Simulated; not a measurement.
# Mg2H2Ge2, LDA: a self-consistent calculation at fixed positions

Program: an electronic-structure code (development build), plane waves with its own PAW datasets. The cell is a known structure type with other elements put in, then strained and with its atoms displaced. It was generated, and needn't be a real material.

## Input

Lengths are in Å, energies in eV and positions fractional. Keys for the starting density, mixing and convergence are left out.

```yaml
crystal:
  lattice:
    - [3.761304, -0.017034, -0.079992]
    - [-0.017034, 3.781654, 0.094179]
    - [-0.13221, 0.155659, 6.306861]
  atoms:
    - { symbol: Mg, position: [0.001887, 0.506248, 0.156412] }
    - { symbol: Mg, position: [0.509916, 0.982997, 0.843187] }
    - { symbol: H, position: [0.989798, 0.999624, 0.000248] }
    - { symbol: H, position: [0.484258, 0.492063, 0.00424] }
    - { symbol: Ge, position: [0.999174, 0.508101, 0.744301] }
    - { symbol: Ge, position: [0.503685, 0.998228, 0.250743] }
kpoints:
  mp_grid: { grid: [5, 5, 3], shift: [0.0, 0.5, 0.5] }
magnetization:
  spin_polarized: false
scf:
  occupations: { method: methfessel_paxton, width: 0.0336 }
  lower_state_search: "off"
hamiltonian:
  pseudopotentials: { kind: paw }
  xc: lda
basis:
  ecutwfc: 420
```

## Result

- Free energy: -12263.4040 eV per cell, -2043.9007 eV per atom (its zero depends on the PAW datasets)
- Energy extrapolated to zero smearing: -12263.4039 eV per cell
- Valence electrons: 50
- k-points at the start of the run: 38
- Spin: not polarised

Electrons near each atom are the smooth valence density's integral over a sphere (radii in Å: Mg 1.40, H 0.66, Ge 1.40). The spheres may overlap, only waves up to 11 Å⁻¹ are summed, and the values aren't ionic charges.

| Atom | Electrons |
|---|---|
| Mg 1 | 9.19 |
| Mg 2 | 9.19 |
| H 3 | 0.59 |
| H 4 | 0.59 |
| Ge 5 | 12.80 |
| Ge 6 | 12.81 |

Long-wave Fourier components of the smooth valence density, as its integral over the cell times exp(-iG·r), in electrons:

| h k l | d, Å | Re | Im |
|---|---|---|---|
| 0 0 1 | 6.297 | 11.2 | -0.02 |
| 0 1 0 | 3.778 | -0.02 | 1.80 |
| 1 0 0 | 3.759 | 0.02 | 0.68 |
| 0 1 1 | 3.312 | -0.55 | -7.58 |
| 1 0 -1 | 3.289 | -0.02 | -7.88 |
| 0 1 -1 | 3.171 | 1.09 | 8.49 |
| 1 0 1 | 3.170 | -0.55 | 8.05 |
| 0 0 2 | 3.148 | -23.9 | -0.67 |
| 1 -1 0 | 2.675 | -30.0 | 0.83 |
| 1 1 0 | 2.655 | -30.0 | 0.69 |
| 1 -1 -1 | 2.521 | -5.51 | 0.53 |
| 0 1 2 | 2.479 | -0.42 | 11.6 |
| 1 0 -2 | 2.465 | 0.50 | 12.1 |
| 1 1 1 | 2.451 | -5.56 | 0.12 |

This state isn't known to be the ground state.
